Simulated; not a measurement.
# YPd2Si2, PBE: a self-consistent calculation at fixed positions

Program: an electronic-structure code (development build), plane waves with its own PAW datasets. The cell is strained, with displaced atoms. It was generated, and needn't be a real material.

## Input

Lengths are in Å, energies in eV and positions fractional. Keys for the starting density, mixing and convergence are left out.

```yaml
crystal:
  lattice:
    - [0.063641, 4.221126, -0.111519]
    - [4.249218, 0.063641, 0.011949]
    - [2.142175, 2.275422, -5.159586]
  atoms:
    - { symbol: "Y", position: [0.027804, 0.097584, 0.975818] }
    - { symbol: Pd, position: [0.730288, 0.299654, 0.442067] }
    - { symbol: Pd, position: [0.228089, 0.732399, 0.507825] }
    - { symbol: Si, position: [0.420976, 0.391749, 0.259546] }
    - { symbol: Si, position: [0.562989, 0.566335, 0.782555] }
kpoints:
  mp_grid: { grid: [5, 5, 4], shift: [0.5, 0.0, 0.5] }
magnetization:
  spin_polarized: false
scf:
  occupations: { method: fermi_dirac, width: 0.1374 }
  lower_state_search: "off"
hamiltonian:
  pseudopotentials: { kind: paw }
  xc: pbe
basis:
  ecutwfc: 420
```

## Result

- Free energy: -19068.5108 eV per cell, -3813.7022 eV per atom (its zero depends on the PAW datasets)
- Energy extrapolated to zero smearing: -19068.4357 eV per cell
- Valence electrons: 55
- k-points at the start of the run: 50
- Spin: not polarised

Electrons near each atom are the smooth valence density's integral over a sphere (radii in Å: Y 1.40, Pd 1.40, Si 1.40). The spheres may overlap, only waves up to 11 Å⁻¹ are summed, and the values aren't ionic charges.

| Atom | Electrons |
|---|---|
| Y 1 | 8.89 |
| Pd 2 | 17.67 |
| Pd 3 | 17.47 |
| Si 4 | 4.31 |
| Si 5 | 3.47 |

Long-wave Fourier components of the smooth valence density, as its integral over the cell times exp(-iG·r), in electrons:

| h k l | d, Å | Re | Im |
|---|---|---|---|
| 0 0 1 | 5.104 | -21.2 | -3.53 |
| 1 0 1 | 3.971 | 10.3 | 1.56 |
| 0 1 0 | 3.931 | -3.53 | -3.81 |
| 0 1 1 | 3.912 | 3.96 | -3.09 |
| 1 0 0 | 3.826 | 3.39 | -1.31 |
| 1 1 1 | 3.038 | -17.0 | -7.51 |
| 1 -1 0 | 2.948 | -15.3 | -3.21 |
| 1 0 2 | 2.719 | -1.85 | -3.42 |
| 0 1 -1 | 2.665 | 12.1 | -5.14 |
| 1 1 2 | 2.650 | 22.5 | 4.95 |
| 0 1 2 | 2.647 | 9.40 | -0.63 |
| 1 -1 1 | 2.600 | 20.9 | 9.59 |
| 1 0 -1 | 2.582 | 0.11 | -1.21 |
| 1 1 0 | 2.574 | 23.4 | -2.18 |

This state isn't known to be the ground state.
